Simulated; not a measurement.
# Hg5Sr, a composed functional: a self-consistent calculation at fixed positions

Program: an electronic-structure code (development build), plane waves with its own PAW datasets. The cell is a known structure type with other elements put in, at an estimated volume, with no exact symmetry. It was generated, and needn't be a real material.

## Input

Lengths are in Å, energies in eV and positions fractional. Keys for the starting density, mixing and convergence are left out.

```yaml
crystal:
  lattice:
    - [6.28255874, -0.00400593, 4.499e-05]
    - [-3.14474844, 5.44117636, -0.00106572]
    - [3.499e-05, -0.00092875, 4.84423873]
  atoms:
    - { symbol: Hg, position: [0.308122, 0.680754, 0.037481] }
    - { symbol: Hg, position: [0.664678, 0.310056, 0.993653] }
    - { symbol: Sr, position: [0.995083, 0.952723, 0.011563] }
    - { symbol: Hg, position: [0.52316, 0.017495, 0.501975] }
    - { symbol: Hg, position: [0.521175, 0.510461, 0.519922] }
    - { symbol: Hg, position: [0.990825, 0.496232, 0.461936] }
kpoints:
  mp_grid: { grid: [2, 2, 2], shift: [0, 0, 0] }
magnetization:
  spin_polarized: false
scf:
  occupations: { method: fermi_dirac }
hamiltonian:
  pseudopotentials: { kind: paw }
  xc:
    exchange: pbe
    correlation: pbe
    exx: { coeff: 0.246, omega: 0.292 }
basis:
  ecutwfc: 420
```

## Result

The hybrid ran on the mesh above. Its free energy and density were then corrected to a 4×4×4 mesh, by adding the change that a PBE run showed between the two meshes.

- Free energy: -72630.8626 eV per cell, -12105.1438 eV per atom (its zero depends on the PAW datasets)
- Valence electrons: 110
- k-points at the start of the run: 8
- Spin: not polarised

Electrons near each atom are the smooth valence density's integral over a sphere (radii in Å: Hg 1.40, Sr 1.40). The spheres may overlap, only waves up to 11 Å⁻¹ are summed, and the values aren't ionic charges.

| Atom | Electrons |
|---|---|
| Hg 1 | 18.62 |
| Hg 2 | 18.61 |
| Sr 3 | 7.92 |
| Hg 4 | 18.59 |
| Hg 5 | 18.55 |
| Hg 6 | 18.62 |

Long-wave Fourier components of the smooth valence density, as its integral over the cell times exp(-iG·r), in electrons:

| h k l | d, Å | Re | Im |
|---|---|---|---|
| 1 -1 0 | 5.443 | -32.5 | -4.35 |
| 0 1 0 | 5.439 | -23.7 | 0.67 |
| 1 0 0 | 5.437 | -24.4 | 4.68 |
| 0 0 1 | 4.844 | -9.53 | -5.31 |
| 1 -1 1 | 3.619 | 3.60 | 4.68 |
| 1 -1 -1 | 3.618 | -1.86 | -8.48 |
| 0 1 -1 | 3.618 | 4.46 | -0.68 |
| 1 0 -1 | 3.617 | 11.2 | -0.47 |
| 0 1 1 | 3.617 | 11.4 | 4.49 |
| 1 0 1 | 3.617 | 3.91 | -10.2 |
| 1 -2 0 | 3.142 | 15.8 | -2.67 |
| 2 -1 0 | 3.141 | 16.5 | 1.52 |
| 1 1 0 | 3.139 | 17.5 | 4.20 |
| 2 -2 0 | 2.722 | 34.4 | -3.98 |

This state isn't known to be the ground state.
